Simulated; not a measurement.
# Lu2Br2O2, B3LYP: a self-consistent calculation at fixed positions

Program: an electronic-structure code (development build), plane waves with its own PAW datasets. The cell matches entry 2214421 of the Crystallography Open Database, at 1.031 times its volume per atom.

## Input

Lengths are in Å, energies in eV and positions fractional. Keys for the starting density, mixing and convergence are left out.

```yaml
crystal:
  lattice:
    - [3.803226, 0.0, 0.0]
    - [0.0, 3.803226, 0.0]
    - [0.0, 0.0, 8.439714]
  atoms:
    - { symbol: Lu, position: [0.75, 0.75, 0.36724] }
    - { symbol: Lu, position: [0.25, 0.25, 0.63276] }
    - { symbol: Br, position: [0.25, 0.25, 0.1718] }
    - { symbol: Br, position: [0.75, 0.75, 0.8282] }
    - { symbol: O, position: [0.75, 0.25, 0.5] }
    - { symbol: O, position: [0.25, 0.75, 0.5] }
kpoints:
  mp_grid: { grid: [3, 3, 1], shift: [0, 0, 0] }
magnetization:
  spin_polarized: false
scf:
  occupations: { method: fermi_dirac }
hamiltonian:
  pseudopotentials: { kind: paw }
  xc: b3lyp
basis:
  ecutwfc: 420
```

## Result

The hybrid ran on the mesh above. Its free energy and density were then corrected to a 5×5×2 mesh, by adding the change that a BLYP run showed between the two meshes.

- Free energy: -36228.8860 eV per cell, -6038.1477 eV per atom (its zero depends on the PAW datasets)
- Valence electrons: 76
- k-points at the start of the run: 3
- Spin: not polarised

Electrons near each atom are the smooth valence density's integral over a sphere (radii in Å: Lu 1.40, Br 1.40, O 0.95). The spheres may overlap, only waves up to 11 Å⁻¹ are summed, and the values aren't ionic charges.

| Atom | Electrons |
|---|---|
| Lu 1 | 22.95 |
| Lu 2 | 22.95 |
| Br 3 | 6.14 |
| Br 4 | 6.14 |
| O 5 | 5.84 |
| O 6 | 5.84 |

Long-wave Fourier components of the smooth valence density, as its integral over the cell times exp(-iG·r), in electrons:

| h k l | d, Å | Re | Im |
|---|---|---|---|
| 0 0 1 | 8.440 | -37.2 | 0.00 |
| 0 0 2 | 4.220 | 1.92 | 0.00 |
| 0 1 1 | 3.467 | 20.9 | 0.00 |
| 0 1 -1 | 3.467 | -20.9 | 0.00 |
| 1 0 1 | 3.467 | 20.9 | 0.00 |
| 1 0 -1 | 3.467 | -20.9 | 0.00 |
| 0 1 2 | 2.825 | -37.3 | 0.00 |
| 0 1 -2 | 2.825 | 37.3 | 0.00 |
| 1 0 2 | 2.825 | -37.3 | 0.00 |
| 1 0 -2 | 2.825 | 37.3 | 0.00 |
| 0 0 3 | 2.813 | 12.9 | 0.00 |
| 1 1 0 | 2.689 | -28.1 | 0.00 |
| 1 -1 0 | 2.689 | 28.1 | 0.00 |
| 1 1 1 | 2.562 | 10.8 | 0.00 |

This state isn't known to be the ground state.
